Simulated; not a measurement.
# Ti2As2Te2, PBE: a self-consistent calculation at fixed positions

Program: an electronic-structure code (development build), plane waves with its own PAW datasets. The cell matches entry 4313611 of the Crystallography Open Database, at 1.038 times its volume per atom.

## Input

Lengths are in Å, energies in eV and positions fractional. Keys for the starting density, mixing and convergence are left out.

```yaml
crystal:
  lattice:
    - [0.0, 5.315013, 0.0]
    - [3.617866, 0.0, 0.0]
    - [1.808933, 2.657507, -6.477327]
  atoms:
    - { symbol: Ti, position: [0.11847, 0.61847, 0.76306], spin: 1.0 }
    - { symbol: Ti, position: [0.88153, 0.38153, 0.23694], spin: 1.0 }
    - { symbol: As, position: [0.25672, 0.0, 0.0] }
    - { symbol: As, position: [0.74328, 0.0, 0.0] }
    - { symbol: Te, position: [0.29073, 0.29073, 0.41854] }
    - { symbol: Te, position: [0.70927, 0.70927, 0.58146] }
kpoints:
  mp_grid: { grid: [4, 5, 3], shift: [0.0, 0.0, 0.5] }
magnetization:
  spin_polarized: true
scf:
  occupations: { method: fermi_dirac }
hamiltonian:
  pseudopotentials: { kind: paw }
  xc: pbe
basis:
  ecutwfc: 420
```

## Result

- Free energy: -28675.6197 eV per cell, -4779.2700 eV per atom (its zero depends on the PAW datasets)
- Energy extrapolated to zero smearing: -28675.5933 eV per cell
- Valence electrons: 86
- k-points at the start of the run: 31
- Spin: collinear, with every site's spin moment under 0.01 μB

Electrons near each atom are the smooth valence density's integral over a sphere (radii in Å: Ti 1.40, As 1.40, Te 1.40). The spheres may overlap, only waves up to 11 Å⁻¹ are summed, and the values aren't ionic charges.

| Atom | Electrons |
|---|---|
| Ti 1 | 10.85 |
| Ti 2 | 10.85 |
| As 3 | 14.11 |
| As 4 | 14.11 |
| Te 5 | 14.16 |
| Te 6 | 14.16 |

Long-wave Fourier components of the smooth valence density, as its integral over the cell times exp(-iG·r), in electrons:

| h k l | d, Å | Re | Im |
|---|---|---|---|
| 0 0 1 | 6.477 | 4.47 | 0.00 |
| 1 0 0 | 4.917 | 6.74 | 0.00 |
| 1 0 1 | 4.917 | 6.74 | 0.00 |
| 0 1 0 | 3.485 | 4.67 | 0.00 |
| 0 1 1 | 3.485 | 4.67 | 0.00 |
| 1 0 -1 | 3.352 | 3.68 | 0.00 |
| 1 0 2 | 3.352 | 3.68 | 0.00 |
| 0 0 2 | 3.239 | 16.3 | 0.00 |
| 1 1 1 | 2.991 | 3.40 | 0.00 |
| 1 -1 0 | 2.991 | 3.40 | 0.00 |
| 0 1 2 | 2.773 | 39.4 | 0.00 |
| 0 1 -1 | 2.773 | 39.4 | 0.00 |
| 1 1 0 | 2.715 | -16.8 | 0.00 |
| 1 1 2 | 2.715 | -16.8 | 0.00 |

This state isn't known to be the ground state.
